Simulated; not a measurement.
# Na4Cl4, r2SCAN: a self-consistent calculation at fixed positions

Program: an electronic-structure code (development build), plane waves with its own PAW datasets. The cell is strained, with displaced atoms. It was generated, and needn't be a real material.

## Input

Lengths are in Å, energies in eV and positions fractional. Keys for the starting density, mixing and convergence are left out.

```yaml
crystal:
  lattice:
    - [-2.817278, 2.82108, 5.634744]
    - [2.820148, -2.818481, 5.634879]
    - [2.817763, 2.81883, 0.001367]
  atoms:
    - { symbol: Na, position: [0.015944, 0.00807, 0.955085] }
    - { symbol: Na, position: [0.978198, 0.465537, 0.463047] }
    - { symbol: Na, position: [0.532254, 0.967424, 0.492753] }
    - { symbol: Na, position: [0.503781, 0.492053, 0.032394] }
    - { symbol: Cl, position: [0.232286, 0.224538, 0.942454] }
    - { symbol: Cl, position: [0.251928, 0.777703, 0.457398] }
    - { symbol: Cl, position: [0.759898, 0.244019, 0.457457] }
    - { symbol: Cl, position: [0.720172, 0.744222, 0.015492] }
kpoints:
  mp_grid: { grid: [3, 3, 5], shift: [0.0, 0.0, 0.5] }
magnetization:
  spin_polarized: false
scf:
  occupations: { method: fermi_dirac }
  lower_state_search: "off"
hamiltonian:
  pseudopotentials: { kind: paw }
  xc: r2scan
basis:
  ecutwfc: 500
```

## Result

- Free energy: -10304.6742 eV per cell, -1288.0843 eV per atom (its zero depends on the PAW datasets)
- Energy extrapolated to zero smearing: -10304.6742 eV per cell
- Valence electrons: 64
- k-points at the start of the run: 23
- Spin: not polarised

Electrons near each atom are the smooth valence density's integral over a sphere (radii in Å: Na 1.40, Cl 1.28). The spheres may overlap, only waves up to 11 Å⁻¹ are summed, and the values aren't ionic charges.

| Atom | Electrons |
|---|---|
| Na 1 | 8.36 |
| Na 2 | 8.29 |
| Na 3 | 8.33 |
| Na 4 | 8.26 |
| Cl 5 | 6.27 |
| Cl 6 | 6.27 |
| Cl 7 | 6.29 |
| Cl 8 | 6.28 |

Long-wave Fourier components of the smooth valence density, as its integral over the cell times exp(-iG·r), in electrons:

| h k l | d, Å | Re | Im |
|---|---|---|---|
| 0 1 0 | 6.510 | 2.12 | -0.90 |
| 1 0 0 | 6.509 | -0.10 | 1.98 |
| 1 1 0 | 5.635 | 0.66 | -7.96 |
| 1 -1 0 | 3.987 | 0.62 | 2.80 |
| 0 0 1 | 3.986 | -0.22 | -2.81 |
| 1 0 1 | 3.400 | 1.82 | -0.37 |
| 0 1 1 | 3.399 | 0.92 | 4.35 |
| 0 1 -1 | 3.399 | -2.32 | -4.90 |
| 1 2 0 | 3.398 | -0.23 | -0.10 |
| 2 1 0 | 3.398 | 0.13 | -6.32 |
| 1 0 -1 | 3.398 | -2.99 | -4.89 |
| 1 1 1 | 3.255 | 11.2 | -0.34 |
| 0 2 0 | 3.255 | 10.7 | 5.15 |
| 2 0 0 | 3.255 | 11.0 | -4.33 |

This state isn't known to be the ground state.
